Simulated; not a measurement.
# Ta4P8Ni4, a composed functional: a self-consistent calculation at fixed positions

Program: an electronic-structure code (development build), plane waves with its own PAW datasets. The cell is a known structure type with other elements put in, at an estimated volume. It was generated, and needn't be a real material.

## Input

Lengths are in Å, energies in eV and positions fractional. Keys for the starting density, mixing and convergence are left out.

```yaml
crystal:
  lattice:
    - [5.443361, 0.0, 0.0]
    - [0.0, 3.397261, 0.0]
    - [0.0, 0.0, 12.094638]
  atoms:
    - { symbol: Ta, position: [0.009, 0.25, 0.1711] }
    - { symbol: Ta, position: [0.491, 0.75, 0.6711] }
    - { symbol: Ta, position: [0.509, 0.25, 0.3289] }
    - { symbol: Ta, position: [0.991, 0.75, 0.8289] }
    - { symbol: P, position: [0.1472, 0.25, 0.6907] }
    - { symbol: P, position: [0.3528, 0.75, 0.1907] }
    - { symbol: P, position: [0.6472, 0.25, 0.8093] }
    - { symbol: P, position: [0.8528, 0.75, 0.3093] }
    - { symbol: Ni, position: [0.0213, 0.25, 0.4128] }
    - { symbol: Ni, position: [0.4787, 0.75, 0.9128] }
    - { symbol: Ni, position: [0.5213, 0.25, 0.0872] }
    - { symbol: Ni, position: [0.9787, 0.75, 0.5872] }
    - { symbol: P, position: [0.195, 0.25, 0.9632] }
    - { symbol: P, position: [0.305, 0.75, 0.4632] }
    - { symbol: P, position: [0.695, 0.25, 0.5368] }
    - { symbol: P, position: [0.805, 0.75, 0.0368] }
kpoints:
  mp_grid: { grid: [4, 5, 2], shift: [0.5, 0.5, 0.0] }
magnetization:
  spin_polarized: false
scf:
  occupations: { method: fermi_dirac, width: 0.0118 }
  lower_state_search: "off"
hamiltonian:
  pseudopotentials: { kind: paw }
  xc: { exchange: r2scan, correlation: pbe }
basis:
  ecutwfc: 500
```

## Result

- Free energy: -69233.4436 eV per cell, -4327.0902 eV per atom (its zero depends on the PAW datasets)
- Energy extrapolated to zero smearing: -69233.4420 eV per cell
- Valence electrons: 164
- k-points at the start of the run: 12
- Spin: not polarised

Electrons near each atom are the smooth valence density's integral over a sphere (radii in Å: Ta 1.40, P 1.39, Ni 1.38). The spheres may overlap, only waves up to 11 Å⁻¹ are summed, and the values aren't ionic charges.

| Atom | Electrons |
|---|---|
| Ta 1 | 11.33 |
| Ta 2 | 11.33 |
| Ta 3 | 11.33 |
| Ta 4 | 11.33 |
| P 5 | 5.09 |
| P 6 | 5.09 |
| P 7 | 5.09 |
| P 8 | 5.09 |
| Ni 9 | 18.11 |
| Ni 10 | 18.11 |
| Ni 11 | 18.11 |
| Ni 12 | 18.11 |
| P 13 | 4.85 |
| P 14 | 4.85 |
| P 15 | 4.85 |
| P 16 | 4.85 |

Long-wave Fourier components of the smooth valence density, as its integral over the cell times exp(-iG·r), in electrons:

| h k l | d, Å | Re | Im |
|---|---|---|---|
| 0 0 2 | 6.047 | 9.32 | 0.00 |
| 1 0 1 | 4.964 | -34.2 | 0.00 |
| 1 0 -1 | 4.964 | -34.2 | 0.00 |
| 1 0 2 | 4.046 | 4.32 | 0.00 |
| 1 0 -2 | 4.046 | -4.32 | 0.00 |
| 0 1 1 | 3.271 | -45.1 | 0.00 |
| 0 1 -1 | 3.271 | 45.1 | 0.00 |
| 1 0 3 | 3.240 | -17.7 | 0.00 |
| 1 0 -3 | 3.240 | -17.7 | 0.00 |
| 0 0 4 | 3.024 | -37.5 | 0.00 |
| 1 1 1 | 2.804 | 1.69 | 0.00 |
| 1 1 -1 | 2.804 | 1.69 | 0.00 |
| 1 -1 1 | 2.804 | -1.69 | 0.00 |
| 1 -1 -1 | 2.804 | -1.69 | 0.00 |

This state isn't known to be the ground state.
